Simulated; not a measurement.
# Pd2Cl12Hg2Cs4, a composed functional: a self-consistent calculation at fixed positions

Program: an electronic-structure code (development build), plane waves with its own PAW datasets. The cell is a crystal's, with a point defect. It was generated, and needn't be a real material.

## Input

Lengths are in Å, energies in eV and positions fractional. Keys for the starting density, mixing and convergence are left out.

```yaml
crystal:
  lattice:
    - [-3.630058, 3.629762, 5.310387]
    - [7.261149, 0.000552, 0.000328]
    - [3.631163, 10.891407, -5.311081]
  atoms:
    - { symbol: Pd, position: [0.034505, 0.008588, 0.011582] }
    - { symbol: Pd, position: [0.4698, 0.007368, 0.497461] }
    - { symbol: Cl, position: [0.184817, 0.457403, 0.269097] }
    - { symbol: Hg, position: [0.749002, 0.521642, 0.73293] }
    - { symbol: Cl, position: [0.413093, 0.271699, 0.853244] }
    - { symbol: Cl, position: [0.922626, 0.297275, 0.362913] }
    - { symbol: Cl, position: [0.041936, 0.679829, 0.674457] }
    - { symbol: Cl, position: [0.512456, 0.663213, 0.166927] }
    - { symbol: Cs, position: [0.168631, 0.239102, 0.612758] }
    - { symbol: Cs, position: [0.632538, 0.263967, 0.115181] }
    - { symbol: Cs, position: [0.415149, 0.741632, 0.864944] }
    - { symbol: Cs, position: [0.898271, 0.756666, 0.371934] }
    - { symbol: Hg, position: [0.110358, 0.229694, 0.106884] }
    - { symbol: Cl, position: [0.56106, 0.221984, 0.60028] }
    - { symbol: Cl, position: [0.105788, 0.805237, 0.112883] }
    - { symbol: Cl, position: [0.618112, 0.8134, 0.611028] }
    - { symbol: Cl, position: [0.472189, 0.872353, 0.382174] }
    - { symbol: Cl, position: [0.872825, 0.762403, 0.884464] }
    - { symbol: Cl, position: [0.41217, 0.243232, 0.419415] }
    - { symbol: Cl, position: [0.881716, 0.197166, 0.913933] }
kpoints:
  mp_grid: { grid: [3, 3, 2], shift: [0.5, 0.5, 0.0] }
magnetization:
  spin_polarized: false
scf:
  occupations: { method: fermi_dirac }
  lower_state_search: "off"
hamiltonian:
  pseudopotentials: { kind: paw }
  xc: { exchange: r2scan, correlation: pbe }
total_charge: -1
basis:
  ecutwfc: 500
```

## Result

- Free energy: -77376.1216 eV per cell, -3868.8061 eV per atom (its zero depends on the PAW datasets)
- Energy extrapolated to zero smearing: -77376.0468 eV per cell
- Valence electrons: 197
- k-points at the start of the run: 10
- Spin: not polarised

Electrons near each atom are the smooth valence density's integral over a sphere (radii in Å: Pd 1.40, Cl 1.28, Hg 1.40, Cs 1.40). The spheres may overlap, only waves up to 11 Å⁻¹ are summed, and the values aren't ionic charges.

| Atom | Electrons |
|---|---|
| Pd 1 | 18.37 |
| Pd 2 | 18.45 |
| Cl 3 | 6.58 |
| Hg 4 | 19.11 |
| Cl 5 | 6.28 |
| Cl 6 | 6.53 |
| Cl 7 | 6.91 |
| Cl 8 | 6.27 |
| Cs 9 | 6.74 |
| Cs 10 | 6.70 |
| Cs 11 | 6.71 |
| Cs 12 | 6.70 |
| Hg 13 | 18.99 |
| Cl 14 | 6.49 |
| Cl 15 | 6.76 |
| Cl 16 | 6.33 |
| Cl 17 | 6.65 |
| Cl 18 | 6.29 |
| Cl 19 | 6.76 |
| Cl 20 | 6.36 |

Long-wave Fourier components of the smooth valence density, as its integral over the cell times exp(-iG·r), in electrons:

| h k l | d, Å | Re | Im |
|---|---|---|---|
| 0 0 1 | 11.989 | 6.47 | 3.54 |
| 1 0 0 | 6.364 | 6.33 | -0.52 |
| 0 1 1 | 6.211 | -11.5 | -21.2 |
| 1 -1 0 | 6.210 | 14.0 | -12.4 |
| 0 1 0 | 5.995 | 15.1 | -15.2 |
| 0 0 2 | 5.994 | 15.7 | -14.8 |
| 1 -1 -1 | 5.994 | 11.5 | 11.5 |
| 1 0 1 | 5.994 | 18.6 | -17.6 |
| 1 0 -1 | 5.311 | 66.9 | 2.16 |
| 0 1 2 | 5.135 | 42.7 | -14.4 |
| 1 -1 1 | 5.134 | 64.3 | 10.8 |
| 0 1 -1 | 4.786 | 12.5 | 6.23 |
| 1 -1 -2 | 4.786 | 1.65 | 18.8 |
| 1 0 2 | 4.719 | -9.96 | -27.5 |

This state isn't known to be the ground state.
